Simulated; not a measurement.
# PdO2Ag2, a composed functional: a self-consistent calculation at fixed positions

Program: an electronic-structure code (development build), plane waves with its own PAW datasets. The cell is strained, with displaced atoms. It was generated, and needn't be a real material.

## Input

Lengths are in Å, energies in eV and positions fractional. Keys for the starting density, mixing and convergence are left out.

```yaml
crystal:
  lattice:
    - [0.007328, 2.980225, 0.018816]
    - [4.604414, 0.011097, -0.023612]
    - [2.331523, 1.464704, -4.945566]
  atoms:
    - { symbol: Pd, position: [0.990259, 0.007498, 0.995704] }
    - { symbol: O, position: [0.319624, 0.866839, 0.282413] }
    - { symbol: O, position: [0.636068, 0.119946, 0.712086] }
    - { symbol: Ag, position: [0.365496, 0.334017, 0.262636] }
    - { symbol: Ag, position: [0.654295, 0.616115, 0.70308] }
kpoints:
  mp_grid: { grid: [4, 3, 2], shift: [0, 0, 0] }
magnetization:
  spin_polarized: false
scf:
  occupations: { method: fermi_dirac, width: 0.0269 }
hamiltonian:
  pseudopotentials: { kind: paw }
  xc:
    exchange: hjs_pbesol
    correlation: pbesol
    exx: { coeff: 0.24, omega: 0.194 }
basis:
  ecutwfc: 420
```

## Result

The hybrid ran on the mesh above. Its free energy and density were then corrected to a 6×4×4 mesh, by adding the change that a PBEsol run showed between the two meshes.

- Free energy: -23133.5604 eV per cell, -4626.7121 eV per atom (its zero depends on the PAW datasets)
- Valence electrons: 68
- k-points at the start of the run: 14
- Spin: not polarised

Electrons near each atom are the smooth valence density's integral over a sphere (radii in Å: Pd 1.40, O 0.95, Ag 1.40). The spheres may overlap, only waves up to 11 Å⁻¹ are summed, and the values aren't ionic charges.

| Atom | Electrons |
|---|---|
| Pd 1 | 17.58 |
| O 2 | 5.63 |
| O 3 | 5.60 |
| Ag 4 | 18.04 |
| Ag 5 | 18.00 |

Long-wave Fourier components of the smooth valence density, as its integral over the cell times exp(-iG·r), in electrons:

| h k l | d, Å | Re | Im |
|---|---|---|---|
| 0 0 1 | 4.943 | 6.75 | -0.26 |
| 0 1 1 | 4.190 | 0.77 | -5.08 |
| 0 1 0 | 4.157 | 2.27 | -3.36 |
| 1 0 0 | 2.863 | -8.49 | 0.98 |
| 1 0 1 | 2.843 | -10.8 | -0.69 |
| 0 1 2 | 2.693 | 21.7 | 6.83 |
| 0 1 -1 | 2.667 | 23.7 | 0.05 |
| 1 1 1 | 2.507 | 23.7 | 3.26 |
| 1 -1 0 | 2.496 | 23.5 | -4.38 |
| 0 0 2 | 2.471 | -16.7 | -4.00 |
| 0 2 1 | 2.302 | 34.0 | 8.38 |
| 1 -1 -1 | 2.243 | 7.70 | 2.22 |
| 1 1 0 | 2.241 | 5.92 | -0.03 |
| 1 1 2 | 2.232 | 7.38 | 0.04 |

This state isn't known to be the ground state.
